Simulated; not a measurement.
# NbN2, a composed functional: a self-consistent calculation at fixed positions

Program: an electronic-structure code (development build), plane waves with its own PAW datasets. The cell is a known structure type with other elements put in, then strained and with its atoms displaced. It was generated, and needn't be a real material.

## Input

Lengths are in Å, energies in eV and positions fractional. Keys for the starting density, mixing and convergence are left out.

```yaml
crystal:
  lattice:
    - [0.041695, 2.520359, 2.515221]
    - [2.598612, 0.041246, 2.51567]
    - [2.665085, 2.587282, -0.025227]
  atoms:
    - { symbol: Nb, position: [0.001583, 0.002148, 0.973421], spin: 1.0 }
    - { symbol: "N", position: [0.26431, 0.218545, 0.239246] }
    - { symbol: "N", position: [0.724051, 0.777476, 0.780853] }
kpoints:
  mp_grid: { grid: [6, 6, 6], shift: [0, 0, 0] }
magnetization:
  spin_polarized: true
scf:
  occupations: { method: fermi_dirac }
hamiltonian:
  pseudopotentials: { kind: paw }
  xc:
    exchange: pbe
    correlation: pbe
    exx: [{ coeff: 0.195, omega: 0.616 }, { coeff: 0.123 }]
basis:
  ecutwfc: 420
```

## Result

- Free energy: -5321.1023 eV per cell, -1773.7008 eV per atom (its zero depends on the PAW datasets)
- Energy extrapolated to zero smearing: -5321.0892 eV per cell
- Valence electrons: 23
- k-points at the start of the run: 112
- Spin: collinear
- Total spin moment of the cell: about -0.5 μB

Electrons near each atom are the smooth valence density's integral over a sphere (radii in Å: Nb 1.40, N 1.02). The spheres may overlap, only waves up to 11 Å⁻¹ are summed, and the values aren't ionic charges. The spin moments are the program's own, from other spheres that don't overlap.

| Atom | Electrons | Spin moment, μB |
|---|---|---|
| Nb 1 | 11.45 | 0.04 |
| N 2 | 4.86 | -0.25 |
| N 3 | 4.88 | -0.26 |

Long-wave Fourier components of the smooth valence density, as its integral over the cell times exp(-iG·r), in electrons:

| h k l | d, Å | Re | Im |
|---|---|---|---|
| 0 0 1 | 3.012 | 7.47 | 1.08 |
| 1 1 1 | 2.973 | 5.21 | 0.98 |
| 0 1 0 | 2.911 | 7.65 | -0.08 |
| 1 0 0 | 2.910 | 5.55 | -0.11 |
| 0 1 1 | 2.609 | -0.19 | 1.19 |
| 1 0 1 | 2.531 | -0.52 | 1.03 |
| 1 1 0 | 2.528 | -0.45 | -0.42 |
| 1 1 2 | 1.856 | 6.41 | 0.70 |
| 1 0 -1 | 1.824 | 6.33 | -0.20 |
| 1 2 1 | 1.807 | 6.09 | 0.39 |
| 0 1 -1 | 1.798 | 6.34 | -0.29 |
| 2 1 1 | 1.780 | 6.02 | 0.45 |
| 1 -1 0 | 1.780 | 5.96 | 0.08 |
| 0 1 2 | 1.589 | 0.92 | 0.74 |

This state isn't known to be the ground state.
